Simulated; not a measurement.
# Yb2Ba3PN5, PBE: a self-consistent calculation at fixed positions

Program: an electronic-structure code (development build), plane waves with its own PAW datasets. The cell is a known structure type with other elements put in, at an estimated volume. It was generated, and needn't be a real material.

## Input

Lengths are in Å, energies in eV and positions fractional. Keys for the starting density, mixing and convergence are left out.

```yaml
crystal:
  lattice:
    - [4.254675, 0.0, 0.0]
    - [0.0, 4.254675, 0.0]
    - [0.0, 0.0, 11.471576]
  atoms:
    - { symbol: Yb, position: [0.5, 0.5, 0.17758] }
    - { symbol: Yb, position: [0.5, 0.5, 0.82242] }
    - { symbol: Ba, position: [0.0, 0.0, 0.0] }
    - { symbol: Ba, position: [0.0, 0.0, 0.33754] }
    - { symbol: Ba, position: [0.0, 0.0, 0.66246] }
    - { symbol: P, position: [0.5, 0.5, 0.5] }
    - { symbol: "N", position: [0.0, 0.5, 0.2001] }
    - { symbol: "N", position: [0.5, 0.0, 0.2001] }
    - { symbol: "N", position: [0.0, 0.5, 0.7999] }
    - { symbol: "N", position: [0.5, 0.0, 0.7999] }
    - { symbol: "N", position: [0.5, 0.5, 0.0] }
kpoints:
  mp_grid: { grid: [4, 4, 2], shift: [0.5, 0.5, 0.5] }
magnetization:
  spin_polarized: false
scf:
  occupations: { method: fermi_dirac }
  lower_state_search: "off"
hamiltonian:
  pseudopotentials: { kind: paw }
  xc: pbe
total_charge: 1
basis:
  ecutwfc: 420
```

## Result

- Free energy: -48126.5370 eV per cell, -4375.1397 eV per atom (its zero depends on the PAW datasets)
- Energy extrapolated to zero smearing: -48126.3270 eV per cell
- Valence electrons: 107
- k-points at the start of the run: 3
- Spin: not polarised

Electrons near each atom are the smooth valence density's integral over a sphere (radii in Å: Yb 1.40, Ba 1.40, P 1.39, N 1.02). The spheres may overlap, only waves up to 11 Å⁻¹ are summed, and the values aren't ionic charges.

| Atom | Electrons |
|---|---|
| Yb 1 | 22.72 |
| Yb 2 | 22.72 |
| Ba 3 | 7.36 |
| Ba 4 | 7.45 |
| Ba 5 | 7.45 |
| P 6 | 3.98 |
| N 7 | 4.69 |
| N 8 | 4.69 |
| N 9 | 4.69 |
| N 10 | 4.69 |
| N 11 | 4.77 |

Long-wave Fourier components of the smooth valence density, as its integral over the cell times exp(-iG·r), in electrons:

| h k l | d, Å | Re | Im |
|---|---|---|---|
| 0 0 1 | 11.472 | 26.3 | 0.00 |
| 0 0 2 | 5.736 | -31.7 | 0.00 |
| 0 1 0 | 4.255 | -29.1 | 0.00 |
| 1 0 0 | 4.255 | -29.1 | 0.00 |
| 0 1 1 | 3.989 | -18.2 | 0.00 |
| 0 1 -1 | 3.989 | -18.2 | 0.00 |
| 1 0 1 | 3.989 | -18.2 | 0.00 |
| 1 0 -1 | 3.989 | -18.2 | 0.00 |
| 0 0 3 | 3.824 | -33.0 | 0.00 |
| 0 1 2 | 3.417 | 15.9 | 0.00 |
| 0 1 -2 | 3.417 | 15.9 | 0.00 |
| 1 0 2 | 3.417 | 15.9 | 0.00 |
| 1 0 -2 | 3.417 | 15.9 | 0.00 |
| 1 1 0 | 3.009 | 34.5 | 0.00 |

This state isn't known to be the ground state.
